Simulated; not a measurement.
# O2AgCu, revPBE: a self-consistent calculation at fixed positions

Program: an electronic-structure code (development build), plane waves with its own PAW datasets. The cell is strained, with displaced atoms. It was generated, and needn't be a real material.

## Input

Lengths are in Å, energies in eV and positions fractional. Keys for the starting density, mixing and convergence are left out.

```yaml
crystal:
  lattice:
    - [-0.043021, 2.745507, -0.008614]
    - [3.128186, -1.419282, -0.028604]
    - [1.915164, -0.010646, -5.72679]
  atoms:
    - { symbol: O, position: [0.155543, 0.259363, 0.317337] }
    - { symbol: O, position: [0.842503, 0.682453, 0.695741] }
    - { symbol: Ag, position: [0.04112, 0.049155, 0.026375] }
    - { symbol: Cu, position: [0.48424, 0.0309, 0.470019] }
kpoints:
  mp_grid: { grid: [7, 6, 3], shift: [0.5, 0.0, 0.5] }
magnetization:
  spin_polarized: false
scf:
  occupations: { method: gaussian, width: 0.0196 }
  lower_state_search: "off"
hamiltonian:
  pseudopotentials: { kind: paw }
  xc: revpbe
basis:
  ecutwfc: 420
```

## Result

- Free energy: -15357.0591 eV per cell, -3839.2648 eV per atom (its zero depends on the PAW datasets)
- Energy extrapolated to zero smearing: -15357.0590 eV per cell
- Valence electrons: 50
- k-points at the start of the run: 64
- Spin: not polarised

Electrons near each atom are the smooth valence density's integral over a sphere (radii in Å: O 0.95, Ag 1.40, Cu 1.40). The spheres may overlap, only waves up to 11 Å⁻¹ are summed, and the values aren't ionic charges.

| Atom | Electrons |
|---|---|
| O 1 | 5.93 |
| O 2 | 5.50 |
| Ag 3 | 18.02 |
| Cu 4 | 20.40 |

Long-wave Fourier components of the smooth valence density, as the integral over the cell of the density times exp(-iG·r), in electrons:

| h k l | d, Å | Re | Im |
|---|---|---|---|
| 0 0 1 | 5.706 | -4.67 | -5.79 |
| 0 1 1 | 3.047 | -10.2 | -6.77 |
| 0 1 0 | 2.935 | 23.7 | -6.90 |
| 0 0 2 | 2.853 | 18.4 | 1.70 |
| 1 -1 0 | 2.516 | 3.41 | -4.14 |
| 0 1 2 | 2.494 | 28.0 | -3.48 |
| 1 0 0 | 2.457 | 1.52 | -4.05 |
| 1 -1 -1 | 2.426 | 16.2 | 4.60 |
| 1 0 1 | 2.384 | 14.5 | -0.38 |
| 0 1 -1 | 2.319 | 5.24 | 4.86 |
| 1 -1 1 | 2.196 | 23.0 | 3.85 |
| 1 0 -1 | 2.148 | 24.9 | -1.72 |
| 1 -1 -2 | 2.027 | -3.31 | 4.08 |
| 1 0 2 | 2.009 | -1.99 | -9.95 |

This state isn't known to be the ground state.
